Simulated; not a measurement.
# Zn4Yb3, r2SCAN: a self-consistent calculation at fixed positions

Program: an electronic-structure code (development build), plane waves with its own PAW datasets. The system is an isolated atom, molecule or cluster in a periodic box.

## Input

Lengths are in Å, energies in eV and positions fractional. Keys for the starting density, mixing and convergence are left out.

```yaml
crystal:
  lattice:
    - [14.485088, 0.0, 0.0]
    - [0.0, 14.161598, 0.0]
    - [0.0, 0.0, 12.38974]
  atoms:
    - { symbol: Zn, position: [0.490118623, 0.506695068, 0.41994786] }
    - { symbol: Yb, position: [0.557507437, 0.609773679, 0.615054382] }
    - { symbol: Yb, position: [0.329261096, 0.518663983, 0.589444071] }
    - { symbol: Yb, position: [0.377388124, 0.33678233, 0.384945618] }
    - { symbol: Zn, position: [0.670738904, 0.55932993, 0.435554282] }
    - { symbol: Zn, position: [0.399602751, 0.66321767, 0.443725332] }
    - { symbol: Zn, position: [0.503100184, 0.406773501, 0.585800196] }
kpoints:
  mp_grid: { grid: [1, 1, 1], shift: [0.0, 0.0, 0.0] }
magnetization:
  spin_polarized: false
scf:
  occupations: { method: fermi_dirac, width: 0.0154 }
  lower_state_search: standard
hamiltonian:
  pseudopotentials: { kind: paw }
  xc: r2scan
basis:
  ecutwfc: 500
```

## Result

- Free energy: -54711.7368 eV per cell, -7815.9624 eV per atom (its zero depends on the PAW datasets)
- Energy extrapolated to zero smearing: -54711.7368 eV per cell
- Valence electrons: 120
- k-points at the start of the run: 1
- Spin: not polarised

Electrons near each atom are the smooth valence density's integral over a sphere (radii in Å: Zn 1.40, Yb 1.40). The spheres may overlap, only waves up to 11 Å⁻¹ are summed, and the values aren't ionic charges.

| Atom | Electrons |
|---|---|
| Zn 1 | 11.22 |
| Yb 2 | 22.01 |
| Yb 3 | 22.02 |
| Yb 4 | 21.96 |
| Zn 5 | 10.96 |
| Zn 6 | 11.02 |
| Zn 7 | 11.09 |

Long-wave Fourier components of the smooth valence density, as its integral over the cell times exp(-iG·r), in electrons:

| h k l | d, Å | Re | Im |
|---|---|---|---|
| 1 0 0 | 14.485 | -88.7 | -25.7 |
| 0 1 0 | 14.162 | -92.0 | 5.96 |
| 0 0 1 | 12.390 | -96.6 | 4.00 |
| 1 1 0 | 10.126 | 53.1 | 11.6 |
| 1 -1 0 | 10.126 | 81.1 | 21.5 |
| 1 0 1 | 9.415 | 67.2 | 16.2 |
| 1 0 -1 | 9.415 | 75.2 | 24.4 |
| 0 1 1 | 9.325 | 59.7 | -15.4 |
| 0 1 -1 | 9.325 | 89.9 | 2.29 |
| 1 1 1 | 7.841 | -36.2 | 4.51 |
| 1 1 -1 | 7.841 | -53.3 | -21.0 |
| 1 -1 1 | 7.841 | -78.3 | -17.6 |
| 1 -1 -1 | 7.841 | -49.3 | -18.5 |
| 2 0 0 | 7.242 | 25.0 | 28.3 |

This state isn't known to be the ground state.
